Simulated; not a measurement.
# Pt4Gd2Sn2, r2SCAN: a self-consistent calculation at fixed positions

Program: an electronic-structure code (development build), plane waves with its own PAW datasets. The cell is disordered. It was generated, and needn't be a real material.

## Input

Lengths are in Å, energies in eV and positions fractional. Keys for the starting density, mixing and convergence are left out.

```yaml
crystal:
  lattice:
    - [5.790737, -0.202578, 0.448143]
    - [0.515904, 4.965093, 0.543356]
    - [0.515592, -0.149755, 5.898767]
  atoms:
    - { symbol: Pt, position: [0.543356, 0.803747, 0.281125] }
    - { symbol: Pt, position: [0.959124, 0.587649, 0.807284] }
    - { symbol: Pt, position: [0.808756, 0.050238, 0.948601] }
    - { symbol: Pt, position: [0.558912, 0.775127, 0.716253] }
    - { symbol: Gd, position: [0.348001, 0.335195, 0.021535] }
    - { symbol: Gd, position: [0.184467, 0.131517, 0.561122] }
    - { symbol: Sn, position: [0.040174, 0.666248, 0.357005] }
    - { symbol: Sn, position: [0.73341, 0.318445, 0.320113] }
kpoints:
  mp_grid: { grid: [3, 4, 3], shift: [0.5, 0.5, 0.0] }
magnetization:
  spin_polarized: false
scf:
  occupations: { method: methfessel_paxton, width: 0.1702 }
hamiltonian:
  pseudopotentials: { kind: paw }
  xc: r2scan
basis:
  ecutwfc: 500
```

## Result

- Free energy: -80903.3785 eV per cell, -10112.9223 eV per atom (its zero depends on the PAW datasets)
- Energy extrapolated to zero smearing: -80903.3928 eV per cell
- Valence electrons: 136
- k-points at the start of the run: 18
- Spin: not polarised

Electrons near each atom are the smooth valence density's integral over a sphere (radii in Å: Pt 1.40, Gd 1.40, Sn 1.40). The spheres may overlap, only waves up to 11 Å⁻¹ are summed, and the values aren't ionic charges.

| Atom | Electrons |
|---|---|
| Pt 1 | 17.14 |
| Pt 2 | 17.13 |
| Pt 3 | 17.17 |
| Pt 4 | 17.04 |
| Gd 5 | 15.93 |
| Gd 6 | 16.02 |
| Sn 7 | 12.46 |
| Sn 8 | 12.44 |

Long-wave Fourier components of the smooth valence density, as the integral over the cell of the density times exp(-iG·r), in electrons:

| h k l | d, Å | Re | Im |
|---|---|---|---|
| 0 0 1 | 5.824 | 2.60 | 3.33 |
| 1 0 0 | 5.721 | -1.33 | 10.9 |
| 0 1 0 | 4.990 | 0.85 | 8.57 |
| 1 0 1 | 4.449 | -1.89 | 20.8 |
| 0 1 1 | 3.950 | -8.08 | -7.55 |
| 1 1 0 | 3.882 | -22.0 | -1.94 |
| 1 0 -1 | 3.792 | -4.92 | -1.24 |
| 1 -1 0 | 3.650 | 2.32 | 12.3 |
| 0 1 -1 | 3.647 | 2.20 | -12.6 |
| 1 1 1 | 3.519 | 7.45 | 16.4 |
| 1 -1 1 | 3.153 | 2.34 | 20.9 |
| 1 -1 -1 | 3.035 | 8.36 | 1.91 |
| 1 1 -1 | 3.003 | -0.42 | 40.7 |
| 0 0 2 | 2.912 | -8.55 | 17.0 |

This state isn't known to be the ground state. Spin polarisation was switched off, and a magnetic state may lie much lower.
